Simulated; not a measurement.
# BiNaF6, PBE: a self-consistent calculation at fixed positions

Program: an electronic-structure code (development build), plane waves with its own PAW datasets. The cell is strained, with displaced atoms. It was generated, and needn't be a real material.

## Input

Lengths are in Å, energies in eV and positions fractional. Keys for the starting density, mixing and convergence are left out.

```yaml
crystal:
  lattice:
    - [5.579561, -0.003511, -0.019364]
    - [-2.792821, 4.654393, 0.057958]
    - [-0.015869, -3.050238, 5.085454]
  atoms:
    - { symbol: Bi, position: [0.013424, 0.014994, 0.010379] }
    - { symbol: Na, position: [0.519704, 0.019176, 0.505513] }
    - { symbol: F, position: [0.395694, 0.212363, 0.24544] }
    - { symbol: F, position: [0.034515, 0.435828, 0.249179] }
    - { symbol: F, position: [0.817927, 0.854634, 0.247391] }
    - { symbol: F, position: [0.607074, 0.783554, 0.766896] }
    - { symbol: F, position: [0.970113, 0.580393, 0.759906] }
    - { symbol: F, position: [0.169887, 0.153347, 0.753336] }
kpoints:
  mp_grid: { grid: [4, 5, 4], shift: [0.5, 0.5, 0.5] }
magnetization:
  spin_polarized: false
scf:
  occupations: { method: fermi_dirac }
  lower_state_search: "off"
hamiltonian:
  pseudopotentials: { kind: paw }
  xc: pbe
basis:
  ecutwfc: 420
```

## Result

- Free energy: -18733.4045 eV per cell, -2341.6756 eV per atom (its zero depends on the PAW datasets)
- Energy extrapolated to zero smearing: -18733.4045 eV per cell
- Valence electrons: 66
- k-points at the start of the run: 40
- Spin: not polarised

Electrons near each atom are the smooth valence density's integral over a sphere (radii in Å: Bi 1.40, Na 1.40, F 0.96). The spheres may overlap, only waves up to 11 Å⁻¹ are summed, and the values aren't ionic charges.

| Atom | Electrons |
|---|---|
| Bi 1 | 13.20 |
| Na 2 | 8.14 |
| F 3 | 6.69 |
| F 4 | 6.66 |
| F 5 | 6.68 |
| F 6 | 6.66 |
| F 7 | 6.67 |
| F 8 | 6.68 |

Long-wave Fourier components of the smooth valence density, as the integral over the cell of the density times exp(-iG·r), in electrons:

| h k l | d, Å | Re | Im |
|---|---|---|---|
| 0 0 1 | 5.117 | 5.00 | -0.48 |
| 1 -1 0 | 4.592 | 10.9 | 0.46 |
| 1 0 0 | 4.572 | 11.2 | 0.20 |
| 0 1 -1 | 4.427 | 10.5 | 1.11 |
| 1 0 -1 | 4.051 | 16.0 | -1.02 |
| 1 -1 1 | 4.032 | 15.8 | 0.04 |
| 0 1 0 | 4.015 | 15.9 | -1.34 |
| 1 -1 -1 | 3.019 | 16.0 | 0.41 |
| 1 0 1 | 3.000 | 14.9 | -1.43 |
| 0 1 -2 | 2.931 | 16.4 | 0.05 |
| 2 -1 0 | 2.790 | 0.44 | -0.90 |
| 1 -2 1 | 2.712 | 0.16 | -0.55 |
| 1 1 -1 | 2.709 | -0.86 | -2.65 |
| 0 1 1 | 2.587 | -5.81 | 0.30 |

This state isn't known to be the ground state.
